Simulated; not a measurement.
# NCa2, r2SCAN: a self-consistent calculation at fixed positions

Program: an electronic-structure code (development build), plane waves with its own PAW datasets. The cell is strained, with displaced atoms. It was generated, and needn't be a real material.

## Input

Lengths are in Å, energies in eV and positions fractional. Keys for the starting density, mixing and convergence are left out.

```yaml
crystal:
  lattice:
    - [3.681619, -0.126805, -0.002589]
    - [-1.950625, 3.378662, -0.01132]
    - [-1.881813, 1.143733, 6.01158]
  atoms:
    - { symbol: "N", position: [0.002382, 0.998747, 0.997746] }
    - { symbol: Ca, position: [0.262792, 0.73333, 0.799115] }
    - { symbol: Ca, position: [0.717061, 0.258752, 0.204931] }
kpoints:
  mp_grid: { grid: [6, 6, 3], shift: [0.0, 0.5, 0.5] }
magnetization:
  spin_polarized: false
scf:
  occupations: { method: fermi_dirac, width: 0.0457 }
  lower_state_search: "off"
hamiltonian:
  pseudopotentials: { kind: paw }
  xc: r2scan
basis:
  ecutwfc: 500
```

## Result

- Free energy: -4030.6329 eV per cell, -1343.5443 eV per atom (its zero depends on the PAW datasets)
- Energy extrapolated to zero smearing: -4030.6283 eV per cell
- Valence electrons: 25
- k-points at the start of the run: 54
- Spin: not polarised

Electrons near each atom are the smooth valence density's integral over a sphere (radii in Å: N 1.02, Ca 1.40). The spheres may overlap, only waves up to 11 Å⁻¹ are summed, and the values aren't ionic charges.

| Atom | Electrons |
|---|---|
| N 1 | 4.74 |
| Ca 2 | 8.51 |
| Ca 3 | 8.51 |

Long-wave Fourier components of the smooth valence density, as the integral over the cell of the density times exp(-iG·r), in electrons:

| h k l | d, Å | Re | Im |
|---|---|---|---|
| 0 0 1 | 6.014 | 9.67 | 0.01 |
| 0 1 0 | 3.260 | 2.94 | 0.01 |
| 1 -1 -1 | 3.254 | 3.02 | -0.19 |
| 1 -1 0 | 3.109 | -7.57 | -0.52 |
| 0 1 1 | 3.099 | -7.58 | -0.06 |
| 1 0 0 | 3.076 | 2.08 | -0.17 |
| 0 0 2 | 3.007 | -5.67 | 0.34 |
| 1 0 -1 | 2.958 | -7.47 | -0.94 |
| 0 1 -1 | 2.679 | 12.7 | 0.34 |
| 1 -1 -2 | 2.665 | 12.6 | 0.43 |
| 1 0 1 | 2.562 | 11.8 | 0.43 |
| 1 -1 1 | 2.442 | -1.89 | -0.14 |
| 0 1 2 | 2.429 | -1.82 | 0.10 |
| 1 0 -2 | 2.369 | -1.28 | -0.46 |

This state isn't known to be the ground state.
